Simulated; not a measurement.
# Mg4Pb2, a composed functional: a self-consistent calculation at fixed positions

Program: an electronic-structure code (development build), plane waves with its own PAW datasets. The cell is a crystal's, with a point defect. It was generated, and needn't be a real material.

## Input

Lengths are in Å, energies in eV and positions fractional. Keys for the starting density, mixing and convergence are left out.

```yaml
crystal:
  lattice:
    - [-7.035573, 3.561424, 3.503331]
    - [3.530711, 0.014841, 3.514339]
    - [3.515608, 3.527124, 0.029944]
  atoms:
    - { symbol: Mg, position: [0.019233, 0.015482, 0.081181] }
    - { symbol: Pb, position: [0.489475, 0.434263, 0.527799] }
    - { symbol: Mg, position: [0.11102, 0.409554, 0.33498] }
    - { symbol: Mg, position: [0.627245, 0.872918, 0.901903] }
    - { symbol: Mg, position: [0.376025, 0.119151, 0.134222] }
    - { symbol: Pb, position: [0.866513, 0.591276, 0.604214] }
kpoints:
  mp_grid: { grid: [1, 3, 3], shift: [0, 0, 0] }
magnetization:
  spin_polarized: false
scf:
  occupations: { method: gaussian, width: 0.1778 }
hamiltonian:
  pseudopotentials: { kind: paw }
  xc: { exchange: pbe, correlation: pbe, exx: { coeff: 0.384 } }
basis:
  ecutwfc: 420
```

## Result

The hybrid ran on the mesh above. Its free energy and density were then corrected to a 3×4×4 mesh, by adding the change that a PBE run showed between the two meshes.

- Free energy: -31511.7316 eV per cell, -5251.9553 eV per atom (its zero depends on the PAW datasets)
- Valence electrons: 68
- k-points at the start of the run: 5
- Spin: not polarised

Electrons near each atom are the smooth valence density's integral over a sphere (radii in Å: Mg 1.40, Pb 1.40). The spheres may overlap, only waves up to 11 Å⁻¹ are summed, and the values aren't ionic charges.

| Atom | Electrons |
|---|---|
| Mg 1 | 8.98 |
| Pb 2 | 12.17 |
| Mg 3 | 8.79 |
| Mg 4 | 8.74 |
| Mg 5 | 8.79 |
| Pb 6 | 12.04 |

Long-wave Fourier components of the smooth valence density, as the integral over the cell of the density times exp(-iG·r), in electrons:

| h k l | d, Å | Re | Im |
|---|---|---|---|
| 1 0 0 | 8.148 | -0.87 | 1.55 |
| 1 -1 -1 | 4.253 | -2.30 | 9.19 |
| 0 0 1 | 4.237 | -2.86 | -4.47 |
| 0 1 0 | 4.226 | -4.70 | -3.45 |
| 0 1 1 | 4.082 | 20.1 | -3.61 |
| 2 0 0 | 4.074 | 17.6 | 1.23 |
| 1 -1 0 | 4.059 | 13.0 | -5.57 |
| 1 0 -1 | 4.036 | 16.5 | 3.42 |
| 1 0 1 | 3.532 | -15.7 | -7.72 |
| 2 -1 -1 | 3.520 | -15.0 | 1.68 |
| 1 1 0 | 3.504 | -15.7 | 0.88 |
| 1 1 1 | 3.247 | -1.30 | -3.58 |
| 2 -1 0 | 3.236 | -2.98 | 2.03 |
| 2 0 -1 | 3.208 | 0.69 | -2.52 |

This state isn't known to be the ground state.
